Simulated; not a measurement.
# Ba2In4Ir2, PBE: a self-consistent calculation at fixed positions

Program: an electronic-structure code (development build), plane waves with its own PAW datasets. The cell is strained, with displaced atoms. It was generated, and needn't be a real material.

## Input

Lengths are in Å, energies in eV and positions fractional. Keys for the starting density, mixing and convergence are left out.

```yaml
crystal:
  lattice:
    - [4.483976, 0.05267, 0.087704]
    - [2.173593, -5.491451, -0.053204]
    - [-0.159462, -0.135894, -8.156083]
  atoms:
    - { symbol: Ba, position: [0.030983, 0.921074, 0.743403] }
    - { symbol: Ba, position: [0.003702, 0.074884, 0.251852] }
    - { symbol: In, position: [0.333412, 0.331414, 0.9455] }
    - { symbol: In, position: [0.670249, 0.67161, 0.438703] }
    - { symbol: In, position: [0.68587, 0.682793, 0.052087] }
    - { symbol: In, position: [0.378841, 0.316752, 0.535933] }
    - { symbol: Ir, position: [0.774523, 0.462717, 0.754924] }
    - { symbol: Ir, position: [0.209627, 0.547866, 0.233031] }
kpoints:
  mp_grid: { grid: [4, 3, 3], shift: [0.5, 0.5, 0.0] }
magnetization:
  spin_polarized: false
scf:
  occupations: { method: fermi_dirac, width: 0.0778 }
  lower_state_search: "off"
hamiltonian:
  pseudopotentials: { kind: paw }
  xc: pbe
basis:
  ecutwfc: 420
```

## Result

- Free energy: -58163.4667 eV per cell, -7270.4333 eV per atom (its zero depends on the PAW datasets)
- Energy extrapolated to zero smearing: -58163.4310 eV per cell
- Valence electrons: 106
- k-points at the start of the run: 18
- Spin: not polarised

Electrons near each atom are the smooth valence density's integral over a sphere (radii in Å: Ba 1.40, In 1.40, Ir 1.40). The spheres may overlap, only waves up to 11 Å⁻¹ are summed, and the values aren't ionic charges.

| Atom | Electrons |
|---|---|
| Ba 1 | 7.45 |
| Ba 2 | 7.47 |
| In 3 | 11.57 |
| In 4 | 11.54 |
| In 5 | 11.61 |
| In 6 | 11.53 |
| Ir 7 | 15.95 |
| Ir 8 | 16.04 |

Long-wave Fourier components of the smooth valence density, as its integral over the cell times exp(-iG·r), in electrons:

| h k l | d, Å | Re | Im |
|---|---|---|---|
| 0 0 1 | 8.148 | 1.59 | -1.56 |
| 0 1 0 | 5.514 | -34.8 | 1.17 |
| 0 1 1 | 4.640 | 10.6 | 1.57 |
| 0 1 -1 | 4.497 | -14.9 | 1.24 |
| 1 0 0 | 4.185 | -4.05 | 1.38 |
| 1 1 0 | 4.118 | -8.20 | 1.25 |
| 0 0 2 | 4.074 | -5.84 | 0.45 |
| 1 0 -1 | 3.799 | 16.1 | -0.12 |
| 1 1 -1 | 3.709 | -13.5 | -1.71 |
| 1 0 1 | 3.651 | -10.0 | -3.03 |
| 1 1 1 | 3.642 | 8.04 | 2.92 |
| 0 1 2 | 3.330 | 4.02 | -2.27 |
| 0 1 -2 | 3.225 | 0.47 | -1.45 |
| 1 0 -2 | 2.993 | -22.4 | 2.24 |

This state isn't known to be the ground state.
